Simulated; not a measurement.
# CoCsCl3, a composed functional: a self-consistent calculation at fixed positions

Program: an electronic-structure code (development build), plane waves with its own PAW datasets. The cell is a known structure type with other elements put in, at an estimated volume. It was generated, and needn't be a real material.

## Input

Lengths are in Å, energies in eV and positions fractional. Keys for the starting density, mixing and convergence are left out.

```yaml
crystal:
  lattice:
    - [5.289399, 0.0, 0.0]
    - [0.0, 5.289399, 0.0]
    - [0.0, 0.0, 5.289399]
  atoms:
    - { symbol: Co, position: [0.5, 0.5, 0.5], spin: 3.0 }
    - { symbol: Cs, position: [0.0, 0.0, 0.0] }
    - { symbol: Cl, position: [0.5, 0.5, 0.0] }
    - { symbol: Cl, position: [0.0, 0.5, 0.5] }
    - { symbol: Cl, position: [0.5, 0.0, 0.5] }
kpoints:
  mp_grid: { grid: [2, 2, 2], shift: [0, 0, 0] }
magnetization:
  spin_polarized: true
scf:
  occupations: { method: fermi_dirac }
hamiltonian:
  pseudopotentials: { kind: paw }
  xc: { preset: r2scan0, exx: 0.32 }
basis:
  ecutwfc: 500
```

## Result

The hybrid ran on the mesh above. Its free energy and density were then corrected to a 4×4×4 mesh, by adding the change that an r2SCAN run showed between the two meshes.

- Free energy: -14073.5265 eV per cell, -2814.7053 eV per atom (its zero depends on the PAW datasets)
- Valence electrons: 47
- Spin: collinear
- Total spin moment of the cell: about 3.0 μB

Electrons near each atom are the smooth valence density's integral over a sphere (radii in Å: Co 1.39, Cs 1.40, Cl 1.28). The spheres may overlap, only waves up to 11 Å⁻¹ are summed, and the values aren't ionic charges. The spin moments are the program's own, from other spheres that don't overlap.

| Atom | Electrons | Spin moment, μB |
|---|---|---|
| Co 1 | 15.48 | 2.85 |
| Cs 2 | 6.63 | 0.00 |
| Cl 3 | 6.22 | 0.03 |
| Cl 4 | 6.22 | 0.03 |
| Cl 5 | 6.22 | 0.03 |

Long-wave Fourier components of the smooth valence density, as the integral over the cell of the density times exp(-iG·r), in electrons:

| h k l | d, Å | Re | Im |
|---|---|---|---|
| 0 0 1 | 5.289 | -14.5 | 0.00 |
| 0 1 0 | 5.289 | -14.5 | 0.00 |
| 1 0 0 | 5.289 | -14.5 | 0.00 |
| 0 1 1 | 3.740 | 13.1 | 0.00 |
| 0 1 -1 | 3.740 | 13.1 | 0.00 |
| 1 0 1 | 3.740 | 13.1 | 0.00 |
| 1 0 -1 | 3.740 | 13.1 | 0.00 |
| 1 1 0 | 3.740 | 13.1 | 0.00 |
| 1 -1 0 | 3.740 | 13.1 | 0.00 |
| 1 1 1 | 3.054 | 1.53 | 0.00 |
| 1 1 -1 | 3.054 | 1.51 | 0.00 |
| 1 -1 1 | 3.054 | 1.53 | 0.00 |
| 1 -1 -1 | 3.054 | 1.53 | 0.00 |
| 0 0 2 | 2.645 | 22.3 | 0.00 |

This state isn't known to be the ground state. The atoms' spin moments are those before the correction to the finer mesh.
